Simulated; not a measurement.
# Ca4Au4In2, r2SCAN: a self-consistent calculation at fixed positions

Program: an electronic-structure code (development build), plane waves with its own PAW datasets. The cell is disordered. It was generated, and needn't be a real material.

## Input

Lengths are in Å, energies in eV and positions fractional. Keys for the starting density, mixing and convergence are left out.

```yaml
crystal:
  lattice:
    - [7.214641, -0.297635, 0.282837]
    - [0.208629, 5.937815, 0.749728]
    - [-0.125852, 0.501104, 5.745313]
  atoms:
    - { symbol: Ca, position: [0.426304, 0.237259, 0.929832] }
    - { symbol: Ca, position: [0.579601, 0.319849, 0.408985] }
    - { symbol: Ca, position: [0.093367, 0.992191, 0.725626] }
    - { symbol: Ca, position: [0.180232, 0.552602, 0.507736] }
    - { symbol: Au, position: [0.842757, 0.368798, 0.778549] }
    - { symbol: Au, position: [0.925579, 0.14782, 0.225268] }
    - { symbol: Au, position: [0.494879, 0.857372, 0.334323] }
    - { symbol: Au, position: [0.118257, 0.525178, 0.014887] }
    - { symbol: In, position: [0.617214, 0.84422, 0.786188] }
    - { symbol: In, position: [0.836783, 0.704225, 0.232025] }
kpoints:
  mp_grid: { grid: [3, 3, 3], shift: [0.0, 0.0, 0.5] }
magnetization:
  spin_polarized: false
scf:
  occupations: { method: fermi_dirac }
  lower_state_search: "off"
hamiltonian:
  pseudopotentials: { kind: paw }
  xc: r2scan
basis:
  ecutwfc: 500
```

## Result

- Free energy: -71166.4621 eV per cell, -7116.6462 eV per atom (its zero depends on the PAW datasets)
- Energy extrapolated to zero smearing: -71166.3652 eV per cell
- Valence electrons: 142
- k-points at the start of the run: 14
- Spin: not polarised

Electrons near each atom are the smooth valence density's integral over a sphere (radii in Å: Ca 1.40, Au 1.40, In 1.40). The spheres may overlap, only waves up to 11 Å⁻¹ are summed, and the values aren't ionic charges.

| Atom | Electrons |
|---|---|
| Ca 1 | 8.55 |
| Ca 2 | 8.55 |
| Ca 3 | 8.44 |
| Ca 4 | 8.56 |
| Au 5 | 17.92 |
| Au 6 | 17.91 |
| Au 7 | 17.92 |
| Au 8 | 18.02 |
| In 9 | 11.44 |
| In 10 | 11.58 |

Long-wave Fourier components of the smooth valence density, as its integral over the cell times exp(-iG·r), in electrons:

| h k l | d, Å | Re | Im |
|---|---|---|---|
| 1 0 0 | 7.226 | 13.5 | 15.3 |
| 0 1 0 | 5.855 | -6.72 | -2.75 |
| 0 0 1 | 5.639 | 8.36 | -8.58 |
| 0 1 1 | 4.570 | -0.32 | -17.0 |
| 1 -1 0 | 4.558 | -24.0 | 22.0 |
| 1 1 0 | 4.540 | -13.0 | -7.56 |
| 1 0 1 | 4.476 | 19.1 | -1.60 |
| 1 0 -1 | 4.415 | 14.3 | -4.32 |
| 1 1 1 | 3.877 | -6.97 | 9.28 |
| 1 -1 -1 | 3.848 | -14.8 | 6.82 |
| 0 1 -1 | 3.692 | -18.5 | 1.43 |
| 2 0 0 | 3.613 | 19.7 | -1.22 |
| 1 -1 1 | 3.304 | 10.2 | -3.91 |
| 1 1 -1 | 3.272 | -16.2 | 7.80 |

This state isn't known to be the ground state.
